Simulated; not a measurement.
# Ni2F6Tl2, r2SCAN +U: a self-consistent calculation at fixed positions

Program: an electronic-structure code (development build), plane waves with its own PAW datasets. The cell is a known structure type with other elements put in, at an estimated volume. It was generated, and needn't be a real material.

## Input

Lengths are in Å, energies in eV and positions fractional. Keys for the starting density, mixing and convergence are left out.

```yaml
crystal:
  lattice:
    - [3.97777626, 0.0, 0.0]
    - [0.0, 3.97777626, 0.0]
    - [0.0, 0.0, 7.95555251]
  atoms:
    - { symbol: Ni, position: [0.0, 0.0, 0.0], spin: 2.0 }
    - { symbol: Ni, position: [0.0, 0.0, 0.5], spin: -2.0 }
    - { symbol: F, position: [0.5, 0.0, 0.0] }
    - { symbol: F, position: [0.5, 0.0, 0.5] }
    - { symbol: F, position: [0.0, 0.5, 0.0] }
    - { symbol: F, position: [0.0, 0.5, 0.5] }
    - { symbol: F, position: [0.0, 0.0, 0.25] }
    - { symbol: F, position: [0.0, 0.0, 0.75] }
    - { symbol: Tl, position: [0.5, 0.5, 0.25] }
    - { symbol: Tl, position: [0.5, 0.5, 0.75] }
kpoints:
  mp_grid: { grid: [5, 5, 3], shift: [0.5, 0.5, 0.5] }
magnetization:
  spin_polarized: true
scf:
  occupations: { method: gaussian, width: 0.025 }
hamiltonian:
  pseudopotentials: { kind: paw }
  xc: r2scan
  hubbard:
    projectors: all-electron-ortho-atomic
    sites: [{ species: Ni, l: d, u_eff: 4.44 }]
basis:
  ecutwfc: 500
```

## Result

- Free energy: -39469.0156 eV per cell, -3946.9016 eV per atom (its zero depends on the PAW datasets)
- Energy extrapolated to zero smearing: -39469.0156 eV per cell
- Valence electrons: 104
- k-points at the start of the run: 12
- Spin: collinear
- Total spin moment of the cell: about 0.0 μB

Electrons near each atom are the smooth valence density's integral over a sphere (radii in Å: Ni 1.38, F 0.96, Tl 1.40). The spheres may overlap, only waves up to 11 Å⁻¹ are summed, and the values aren't ionic charges. The spin moments are the program's own, from other spheres that don't overlap.

| Atom | Electrons | Spin moment, μB |
|---|---|---|
| Ni 1 | 17.63 | 1.77 |
| Ni 2 | 17.63 | -1.77 |
| F 3 | 6.78 | 0.04 |
| F 4 | 6.78 | -0.04 |
| F 5 | 6.78 | 0.04 |
| F 6 | 6.78 | -0.04 |
| F 7 | 6.78 | 0.00 |
| F 8 | 6.78 | 0.00 |
| Tl 9 | 11.19 | 0.00 |
| Tl 10 | 11.19 | 0.00 |

Long-wave Fourier components of the smooth valence density, as its integral over the cell times exp(-iG·r), in electrons:

| h k l | d, Å | Re | Im |
|---|---|---|---|
| 0 1 0 | 3.978 | 24.4 | 0.00 |
| 1 0 0 | 3.978 | 24.4 | 0.00 |
| 0 0 2 | 3.978 | 24.4 | 0.00 |
| 1 1 0 | 2.813 | 28.3 | 0.00 |
| 1 -1 0 | 2.813 | 28.3 | 0.00 |
| 0 1 2 | 2.813 | 28.3 | 0.00 |
| 0 1 -2 | 2.813 | 28.3 | 0.00 |
| 1 0 2 | 2.813 | 28.3 | 0.00 |
| 1 0 -2 | 2.813 | 28.3 | 0.00 |
| 1 1 2 | 2.297 | -14.2 | 0.00 |
| 1 1 -2 | 2.297 | -14.2 | 0.00 |
| 1 -1 2 | 2.297 | -14.2 | 0.00 |
| 1 -1 -2 | 2.297 | -14.2 | 0.00 |
| 0 2 0 | 1.989 | 52.4 | 0.00 |

This state isn't known to be the ground state.
